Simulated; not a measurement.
# ZrF6Cs, PBE: a self-consistent calculation at fixed positions

Program: an electronic-structure code (development build), plane waves with its own PAW datasets. The cell is a crystal's, with a point defect. It was generated, and needn't be a real material.

## Input

Lengths are in Å, energies in eV and positions fractional. Keys for the starting density, mixing and convergence are left out.

```yaml
crystal:
  lattice:
    - [3.182524, 5.582603, 0.04038]
    - [-3.234432, 5.612572, -0.000378]
    - [0.031856, 0.018051, 5.027386]
  atoms:
    - { symbol: Zr, position: [0.999765, 0.949511, 0.999956] }
    - { symbol: F, position: [0.186202, 0.64873, 0.217414] }
    - { symbol: F, position: [0.122199, 0.188828, 0.22144] }
    - { symbol: F, position: [0.710502, 0.150488, 0.197829] }
    - { symbol: F, position: [0.833155, 0.322463, 0.809597] }
    - { symbol: F, position: [0.306112, 0.871362, 0.813653] }
    - { symbol: F, position: [0.823945, 0.869083, 0.770992] }
    - { symbol: Cs, position: [0.317667, 0.361149, 0.688751] }
kpoints:
  mp_grid: { grid: [3, 3, 4], shift: [0.5, 0.5, 0.5] }
magnetization:
  spin_polarized: false
scf:
  occupations: { method: gaussian, width: 0.0341 }
  lower_state_search: "off"
hamiltonian:
  pseudopotentials: { kind: paw }
  xc: pbe
basis:
  ecutwfc: 420
```

## Result

- Free energy: -14711.0661 eV per cell, -1838.8833 eV per atom (its zero depends on the PAW datasets)
- Energy extrapolated to zero smearing: -14711.0546 eV per cell
- Valence electrons: 63
- k-points at the start of the run: 18
- Spin: not polarised

Electrons near each atom are the smooth valence density's integral over a sphere (radii in Å: Zr 1.40, F 0.96, Cs 1.40). The spheres may overlap, only waves up to 11 Å⁻¹ are summed, and the values aren't ionic charges.

| Atom | Electrons |
|---|---|
| Zr 1 | 10.60 |
| F 2 | 6.69 |
| F 3 | 6.51 |
| F 4 | 6.72 |
| F 5 | 6.51 |
| F 6 | 6.68 |
| F 7 | 6.75 |
| Cs 8 | 6.69 |

Long-wave Fourier components of the smooth valence density, as its integral over the cell times exp(-iG·r), in electrons:

| h k l | d, Å | Re | Im |
|---|---|---|---|
| 1 1 0 | 5.597 | 15.3 | 7.87 |
| 0 1 0 | 5.589 | 13.1 | -4.37 |
| 1 0 0 | 5.544 | 16.0 | -4.49 |
| 0 0 1 | 5.027 | 16.8 | 4.93 |
| 1 1 1 | 3.754 | 15.4 | -3.59 |
| 0 1 -1 | 3.752 | 15.5 | 1.33 |
| 1 0 1 | 3.752 | 3.90 | -1.37 |
| 1 1 -1 | 3.727 | 6.48 | 1.91 |
| 0 1 1 | 3.724 | 4.11 | 3.08 |
| 1 0 -1 | 3.697 | 14.4 | 5.07 |
| 1 2 0 | 3.239 | -2.60 | 1.58 |
| 2 1 0 | 3.213 | -0.96 | 1.92 |
| 1 -1 0 | 3.208 | -1.85 | 4.42 |
| 2 2 0 | 2.799 | -13.7 | 2.23 |

This state isn't known to be the ground state.
